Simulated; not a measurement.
# Cs2Ni2Cl6, a composed functional: a self-consistent calculation at fixed positions

Program: an electronic-structure code (development build), plane waves with its own PAW datasets. The cell matches entry 2007344 of the Crystallography Open Database, at 1.014 times its volume per atom.

## Input

Lengths are in Å, energies in eV and positions fractional. Keys for the starting density, mixing and convergence are left out.

```yaml
crystal:
  lattice:
    - [7.20476872, 0.0, 0.0]
    - [-3.60238436, 6.23951458, 0.0]
    - [0.0, 0.0, 5.97199069]
  atoms:
    - { symbol: Cs, position: [0.3333, 0.6667, 0.75] }
    - { symbol: Cs, position: [0.6666, 0.3333, 0.25] }
    - { symbol: Ni, position: [0.0, 0.0, 0.0] }
    - { symbol: Ni, position: [0.0, 0.0, 0.5] }
    - { symbol: Cl, position: [0.15346, 0.30692, 0.25] }
    - { symbol: Cl, position: [0.84654, 0.15346, 0.75] }
    - { symbol: Cl, position: [0.69308, 0.84654, 0.25] }
    - { symbol: Cl, position: [0.84654, 0.69308, 0.75] }
    - { symbol: Cl, position: [0.15346, 0.84654, 0.25] }
    - { symbol: Cl, position: [0.30692, 0.15346, 0.75] }
kpoints:
  mp_grid: { grid: [3, 3, 3], shift: [0.0, 0.0, 0.0] }
magnetization:
  spin_polarized: false
scf:
  occupations: { method: fermi_dirac }
  lower_state_search: "off"
hamiltonian:
  pseudopotentials: { kind: paw }
  xc: { exchange: r2scan, correlation: pbesol }
basis:
  ecutwfc: 500
```

## Result

- Free energy: -29624.5762 eV per cell, -2962.4576 eV per atom (its zero depends on the PAW datasets)
- Energy extrapolated to zero smearing: -29624.3747 eV per cell
- Valence electrons: 96
- k-points at the start of the run: 8
- Spin: not polarised

Electrons near each atom are the smooth valence density's integral over a sphere (radii in Å: Cs 1.40, Ni 1.38, Cl 1.28). The spheres may overlap, only waves up to 11 Å⁻¹ are summed, and the values aren't ionic charges.

| Atom | Electrons |
|---|---|
| Cs 1 | 6.70 |
| Cs 2 | 6.70 |
| Ni 3 | 17.31 |
| Ni 4 | 17.31 |
| Cl 5 | 6.26 |
| Cl 6 | 6.26 |
| Cl 7 | 6.26 |
| Cl 8 | 6.26 |
| Cl 9 | 6.26 |
| Cl 10 | 6.26 |

Long-wave Fourier components of the smooth valence density, as its integral over the cell times exp(-iG·r), in electrons:

| h k l | d, Å | Re | Im |
|---|---|---|---|
| 0 1 0 | 6.239 | 36.0 | 0.00 |
| 1 0 0 | 6.239 | 36.0 | 0.00 |
| 1 -1 0 | 6.239 | 36.0 | 0.00 |
| 0 1 1 | 4.314 | -1.61 | 0.00 |
| 0 1 -1 | 4.314 | 1.61 | 0.00 |
| 1 0 1 | 4.314 | 1.61 | 0.00 |
| 1 0 -1 | 4.314 | -1.61 | 0.00 |
| 1 -1 1 | 4.314 | -1.61 | 0.00 |
| 1 -1 -1 | 4.314 | 1.61 | 0.00 |
| 1 1 0 | 3.602 | 28.8 | 0.00 |
| 1 -2 0 | 3.602 | 28.8 | 0.00 |
| 2 -1 0 | 3.602 | 28.8 | 0.01 |
| 0 2 0 | 3.120 | 13.4 | 0.00 |
| 2 0 0 | 3.120 | 13.4 | 0.00 |

This state isn't known to be the ground state.
